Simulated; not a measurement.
# P2Sr2Ag2, a composed functional: a self-consistent calculation at fixed positions

Program: an electronic-structure code (development build), plane waves with its own PAW datasets. The cell is strained, with displaced atoms. It was generated, and needn't be a real material.

## Input

Lengths are in Å, energies in eV and positions fractional. Keys for the starting density, mixing and convergence are left out.

```yaml
crystal:
  lattice:
    - [4.436159, -0.014919, 0.064636]
    - [-2.231, 3.925584, -0.018634]
    - [0.120652, 0.029494, 8.471779]
  atoms:
    - { symbol: P, position: [0.343109, 0.673732, 0.246256] }
    - { symbol: P, position: [0.658044, 0.3116, 0.748753] }
    - { symbol: Sr, position: [0.993951, 0.995857, 0.009122] }
    - { symbol: Sr, position: [0.992764, 0.995497, 0.506022] }
    - { symbol: Ag, position: [0.319694, 0.703877, 0.763909] }
    - { symbol: Ag, position: [0.687609, 0.323965, 0.251852] }
kpoints:
  mp_grid: { grid: [5, 5, 2], shift: [0.0, 0.5, 0.5] }
magnetization:
  spin_polarized: false
scf:
  occupations: { method: fermi_dirac, width: 0.0604 }
  lower_state_search: "off"
hamiltonian:
  pseudopotentials: { kind: paw }
  xc: { exchange: r2scan, correlation: pbe }
basis:
  ecutwfc: 500
```

## Result

- Free energy: -23840.1312 eV per cell, -3973.3552 eV per atom (its zero depends on the PAW datasets)
- Energy extrapolated to zero smearing: -23840.1312 eV per cell
- Valence electrons: 68
- k-points at the start of the run: 25
- Spin: not polarised

Electrons near each atom are the smooth valence density's integral over a sphere (radii in Å: P 1.39, Sr 1.40, Ag 1.40). The spheres may overlap, only waves up to 11 Å⁻¹ are summed, and the values aren't ionic charges.

| Atom | Electrons |
|---|---|
| P 1 | 4.51 |
| P 2 | 4.54 |
| Sr 3 | 8.00 |
| Sr 4 | 7.98 |
| Ag 5 | 18.19 |
| Ag 6 | 18.16 |

Long-wave Fourier components of the smooth valence density, as the integral over the cell of the density times exp(-iG·r), in electrons:

| h k l | d, Å | Re | Im |
|---|---|---|---|
| 0 0 1 | 8.469 | 1.43 | -0.23 |
| 0 0 2 | 4.234 | -24.0 | 1.59 |
| 0 1 0 | 3.918 | -1.29 | 1.16 |
| 1 -1 0 | 3.871 | -11.8 | -1.01 |
| 1 0 0 | 3.848 | -3.15 | 0.79 |
| 0 1 1 | 3.566 | -21.7 | 3.82 |
| 1 -1 1 | 3.550 | -16.4 | -0.58 |
| 0 1 -1 | 3.546 | 21.1 | -1.01 |
| 1 0 1 | 3.542 | 21.0 | -2.04 |
| 1 -1 -1 | 3.492 | 14.8 | 2.52 |
| 1 0 -1 | 3.466 | -21.8 | -0.71 |
| 1 0 2 | 2.889 | 22.1 | -1.83 |
| 1 -1 2 | 2.888 | 26.4 | -1.28 |
| 0 1 2 | 2.886 | 17.3 | -1.83 |

This state isn't known to be the ground state.
